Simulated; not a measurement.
# Sn4Te4, PBEsol: a self-consistent calculation at fixed positions

Program: an electronic-structure code (development build), plane waves with its own PAW datasets. The cell is strained, with displaced atoms. It was generated, and needn't be a real material.

## Input

Lengths are in Å, energies in eV and positions fractional. Keys for the starting density, mixing and convergence are left out.

```yaml
crystal:
  lattice:
    - [-6.510223, 0.039229, 0.022047]
    - [-0.022047, 0.001998, 6.358911]
    - [3.204858, 6.438546, 3.17043]
  atoms:
    - { symbol: Sn, position: [0.949814, 0.011647, 0.967455] }
    - { symbol: Sn, position: [0.509527, 0.535176, 0.014909] }
    - { symbol: Sn, position: [0.757289, 0.745122, 0.572398] }
    - { symbol: Sn, position: [0.26839, 0.345502, 0.451338] }
    - { symbol: Te, position: [0.715697, 0.22433, 0.504548] }
    - { symbol: Te, position: [0.224708, 0.790585, 0.463478] }
    - { symbol: Te, position: [0.969191, 0.550798, 0.984069] }
    - { symbol: Te, position: [0.514282, 0.02509, 0.98842] }
kpoints:
  mp_grid: { grid: [3, 3, 3], shift: [0.0, 0.0, 0.0] }
magnetization:
  spin_polarized: false
scf:
  occupations: { method: fermi_dirac }
  lower_state_search: "off"
hamiltonian:
  pseudopotentials: { kind: paw }
  xc: pbesol
basis:
  ecutwfc: 420
```

## Result

- Free energy: -51406.1785 eV per cell, -6425.7723 eV per atom (its zero depends on the PAW datasets)
- Energy extrapolated to zero smearing: -51406.1725 eV per cell
- Valence electrons: 120
- k-points at the start of the run: 14
- Spin: not polarised

Electrons near each atom are the smooth valence density's integral over a sphere (radii in Å: Sn 1.40, Te 1.40). The spheres may overlap, only waves up to 11 Å⁻¹ are summed, and the values aren't ionic charges.

| Atom | Electrons |
|---|---|
| Sn 1 | 12.13 |
| Sn 2 | 12.01 |
| Sn 3 | 12.17 |
| Sn 4 | 12.13 |
| Te 5 | 14.15 |
| Te 6 | 14.05 |
| Te 7 | 14.20 |
| Te 8 | 14.06 |

Long-wave Fourier components of the smooth valence density, as its integral over the cell times exp(-iG·r), in electrons:

| h k l | d, Å | Re | Im |
|---|---|---|---|
| 0 0 1 | 6.457 | 1.68 | 2.61 |
| 1 0 0 | 5.841 | -2.36 | 8.04 |
| 1 0 -1 | 5.785 | 13.6 | 4.70 |
| 0 1 1 | 5.706 | -2.69 | 7.25 |
| 0 1 0 | 5.703 | -0.46 | 5.57 |
| 1 1 0 | 4.564 | 1.33 | 14.6 |
| 1 -1 -1 | 4.533 | 1.16 | -2.79 |
| 1 1 1 | 3.743 | -8.70 | -10.5 |
| 1 -1 0 | 3.724 | -5.78 | -2.40 |
| 1 1 -1 | 3.712 | -9.45 | -0.33 |
| 1 -1 -2 | 3.696 | -9.25 | 5.55 |
| 1 0 1 | 3.611 | -9.85 | 9.71 |
| 1 0 -2 | 3.571 | -18.9 | -0.42 |
| 0 1 2 | 3.566 | 6.44 | 4.35 |

This state isn't known to be the ground state.
